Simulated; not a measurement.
# AgBC4N4, PBE: a self-consistent calculation at fixed positions

Program: an electronic-structure code (development build), plane waves with its own PAW datasets. The cell is a known structure type with other elements put in, at an estimated volume. It was generated, and needn't be a real material.

## Input

Lengths are in Å, energies in eV and positions fractional. Keys for the starting density, mixing and convergence are left out.

```yaml
crystal:
  lattice:
    - [5.508219, 0.0, 0.0]
    - [0.0, 5.508219, 0.0]
    - [0.0, 0.0, 5.508219]
  atoms:
    - { symbol: Ag, position: [0.5, 0.5, 0.5] }
    - { symbol: B, position: [0.0, 0.0, 0.0] }
    - { symbol: C, position: [0.83125, 0.16875, 0.16875] }
    - { symbol: C, position: [0.16875, 0.16875, 0.83125] }
    - { symbol: C, position: [0.16875, 0.83125, 0.16875] }
    - { symbol: C, position: [0.83125, 0.83125, 0.83125] }
    - { symbol: "N", position: [0.7101, 0.2899, 0.2899] }
    - { symbol: "N", position: [0.2899, 0.2899, 0.7101] }
    - { symbol: "N", position: [0.2899, 0.7101, 0.2899] }
    - { symbol: "N", position: [0.7101, 0.7101, 0.7101] }
kpoints:
  mp_grid: { grid: [3, 3, 3], shift: [0.5, 0.5, 0.5] }
magnetization:
  spin_polarized: false
scf:
  occupations: { method: methfessel_paxton, width: 0.0197 }
  lower_state_search: "off"
hamiltonian:
  pseudopotentials: { kind: paw }
  xc: pbe
basis:
  ecutwfc: 420
```

## Result

- Free energy: -10282.3748 eV per cell, -1028.2375 eV per atom (its zero depends on the PAW datasets)
- Energy extrapolated to zero smearing: -10282.3748 eV per cell
- Valence electrons: 58
- k-points at the start of the run: 4
- Spin: not polarised

Electrons near each atom are the smooth valence density's integral over a sphere (radii in Å: Ag 1.40, B 1.15, C 1.06, N 1.02). The spheres may overlap, only waves up to 11 Å⁻¹ are summed, and the values aren't ionic charges.

| Atom | Electrons |
|---|---|
| Ag 1 | 18.67 |
| B 2 | 3.79 |
| C 3 | 4.75 |
| C 4 | 4.75 |
| C 5 | 4.75 |
| C 6 | 4.75 |
| N 7 | 5.38 |
| N 8 | 5.38 |
| N 9 | 5.38 |
| N 10 | 5.38 |

Long-wave Fourier components of the smooth valence density, as its integral over the cell times exp(-iG·r), in electrons:

| h k l | d, Å | Re | Im |
|---|---|---|---|
| 0 0 1 | 5.508 | -12.3 | 0.00 |
| 0 1 0 | 5.508 | -12.3 | 0.00 |
| 1 0 0 | 5.508 | -12.3 | 0.00 |
| 0 1 1 | 3.895 | 20.1 | 0.00 |
| 0 1 -1 | 3.895 | 20.1 | 0.00 |
| 1 0 1 | 3.895 | 20.1 | 0.00 |
| 1 0 -1 | 3.895 | 20.1 | 0.00 |
| 1 1 0 | 3.895 | 20.1 | 0.00 |
| 1 -1 0 | 3.895 | 20.1 | 0.00 |
| 1 1 1 | 3.180 | -10.7 | -19.1 |
| 1 1 -1 | 3.180 | -10.7 | 19.1 |
| 1 -1 1 | 3.180 | -10.7 | 19.1 |
| 1 -1 -1 | 3.180 | -10.7 | -19.1 |
| 0 0 2 | 2.754 | -2.13 | 0.00 |

This state isn't known to be the ground state.
